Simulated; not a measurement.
# TlAlF4, r2SCAN0: a self-consistent calculation at fixed positions

Program: an electronic-structure code (development build), plane waves with its own PAW datasets. The cell is strained, with displaced atoms. It was generated, and needn't be a real material.

## Input

Lengths are in Å, energies in eV and positions fractional. Keys for the starting density, mixing and convergence are left out.

```yaml
crystal:
  lattice:
    - [3.482988, -0.004379, 0.007065]
    - [-0.004379, 3.499347, 0.018343]
    - [0.012467, 0.032367, 6.19726]
  atoms:
    - { symbol: Tl, position: [0.004961, 0.939999, 0.941064] }
    - { symbol: Al, position: [0.54587, 0.504986, 0.52124] }
    - { symbol: F, position: [0.475004, 0.034408, 0.52198] }
    - { symbol: F, position: [0.955064, 0.513568, 0.511376] }
    - { symbol: F, position: [0.461597, 0.499825, 0.201227] }
    - { symbol: F, position: [0.448691, 0.499129, 0.772182] }
kpoints:
  mp_grid: { grid: [3, 3, 2], shift: [0, 0, 0] }
magnetization:
  spin_polarized: false
scf:
  occupations: { method: fermi_dirac }
hamiltonian:
  pseudopotentials: { kind: paw }
  xc: r2scan0
basis:
  ecutwfc: 500
```

## Result

The hybrid ran on the mesh above. Its free energy and density were then corrected to a 5×5×3 mesh, by adding the change that an r2SCAN run showed between the two meshes.

- Free energy: -15238.5999 eV per cell, -2539.7667 eV per atom (its zero depends on the PAW datasets)
- Valence electrons: 44
- k-points at the start of the run: 10
- Spin: not polarised

Electrons near each atom are the smooth valence density's integral over a sphere (radii in Å: Tl 1.40, Al 1.40, F 0.96). The spheres may overlap, only waves up to 11 Å⁻¹ are summed, and the values aren't ionic charges.

| Atom | Electrons |
|---|---|
| Tl 1 | 11.17 |
| Al 2 | 7.37 |
| F 3 | 6.92 |
| F 4 | 6.99 |
| F 5 | 6.75 |
| F 6 | 6.92 |

Long-wave Fourier components of the smooth valence density, as the integral over the cell of the density times exp(-iG·r), in electrons:

| h k l | d, Å | Re | Im |
|---|---|---|---|
| 0 0 1 | 6.197 | -1.96 | 5.74 |
| 0 1 0 | 3.499 | -5.26 | 2.08 |
| 1 0 0 | 3.483 | -4.25 | -2.52 |
| 0 0 2 | 3.099 | 6.61 | 0.63 |
| 0 1 1 | 3.061 | 3.50 | 5.62 |
| 1 0 1 | 3.042 | 5.21 | 0.38 |
| 0 1 -1 | 3.033 | 5.00 | 0.62 |
| 1 0 -1 | 3.031 | 4.15 | -3.73 |
| 1 -1 0 | 2.472 | 5.45 | -3.15 |
| 1 1 0 | 2.465 | 4.95 | 3.85 |
| 0 1 2 | 2.332 | 10.1 | 4.89 |
| 1 0 2 | 2.320 | 11.6 | 8.43 |
| 1 0 -2 | 2.310 | 11.8 | -2.52 |
| 0 1 -2 | 2.308 | 12.9 | -3.28 |

This state isn't known to be the ground state.
